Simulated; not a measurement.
# CaMg2Bi2, ωPBEh: a self-consistent calculation at fixed positions

Program: an electronic-structure code (development build), plane waves with its own PAW datasets. The cell is strained, with displaced atoms. It was generated, and needn't be a real material.

## Input

Lengths are in Å, energies in eV and positions fractional. Keys for the starting density, mixing and convergence are left out.

```yaml
crystal:
  lattice:
    - [4.636151, -0.012062, -0.05756]
    - [-2.328521, 3.988677, 0.021443]
    - [-0.093235, -0.013723, 7.485371]
  atoms:
    - { symbol: Ca, position: [0.999488, 0.994167, 0.014574] }
    - { symbol: Mg, position: [0.369143, 0.710595, 0.63189] }
    - { symbol: Mg, position: [0.707189, 0.347995, 0.376395] }
    - { symbol: Bi, position: [0.331752, 0.687291, 0.205977] }
    - { symbol: Bi, position: [0.658435, 0.340839, 0.757413] }
kpoints:
  mp_grid: { grid: [3, 3, 1], shift: [0, 0, 0] }
magnetization:
  spin_polarized: false
scf:
  occupations: { method: fermi_dirac }
hamiltonian:
  pseudopotentials: { kind: paw }
  xc: wpbeh
basis:
  ecutwfc: 420
```

## Result

The hybrid ran on the mesh above. Its free energy and density were then corrected to a 5×5×3 mesh, by adding the change that a PBE run showed between the two meshes.

- Free energy: -30446.0335 eV per cell, -6089.2067 eV per atom (its zero depends on the PAW datasets)
- Valence electrons: 60
- k-points at the start of the run: 5
- Spin: not polarised

Electrons near each atom are the smooth valence density's integral over a sphere (radii in Å: Ca 1.40, Mg 1.40, Bi 1.40). The spheres may overlap, only waves up to 11 Å⁻¹ are summed, and the values aren't ionic charges.

| Atom | Electrons |
|---|---|
| Ca 1 | 8.46 |
| Mg 2 | 8.93 |
| Mg 3 | 8.89 |
| Bi 4 | 13.12 |
| Bi 5 | 13.12 |

Long-wave Fourier components of the smooth valence density, as its integral over the cell times exp(-iG·r), in electrons:

| h k l | d, Å | Re | Im |
|---|---|---|---|
| 0 0 1 | 7.484 | 0.23 | 0.02 |
| 1 -1 0 | 4.015 | -13.1 | -1.01 |
| 1 0 0 | 3.997 | -11.3 | 1.50 |
| 0 1 0 | 3.983 | -9.19 | 2.30 |
| 0 0 2 | 3.742 | -12.2 | -5.45 |
| 1 -1 -1 | 3.568 | 3.85 | -0.14 |
| 1 0 -1 | 3.560 | 16.3 | 0.34 |
| 0 1 -1 | 3.521 | 2.96 | 2.16 |
| 0 1 1 | 3.510 | 15.8 | 1.21 |
| 1 -1 1 | 3.510 | 17.4 | 2.72 |
| 1 0 1 | 3.492 | 3.28 | -6.87 |
| 1 -1 -2 | 2.765 | -2.41 | 0.46 |
| 1 0 -2 | 2.764 | 27.7 | -3.48 |
| 0 1 -2 | 2.732 | -4.83 | 2.02 |

This state isn't known to be the ground state.
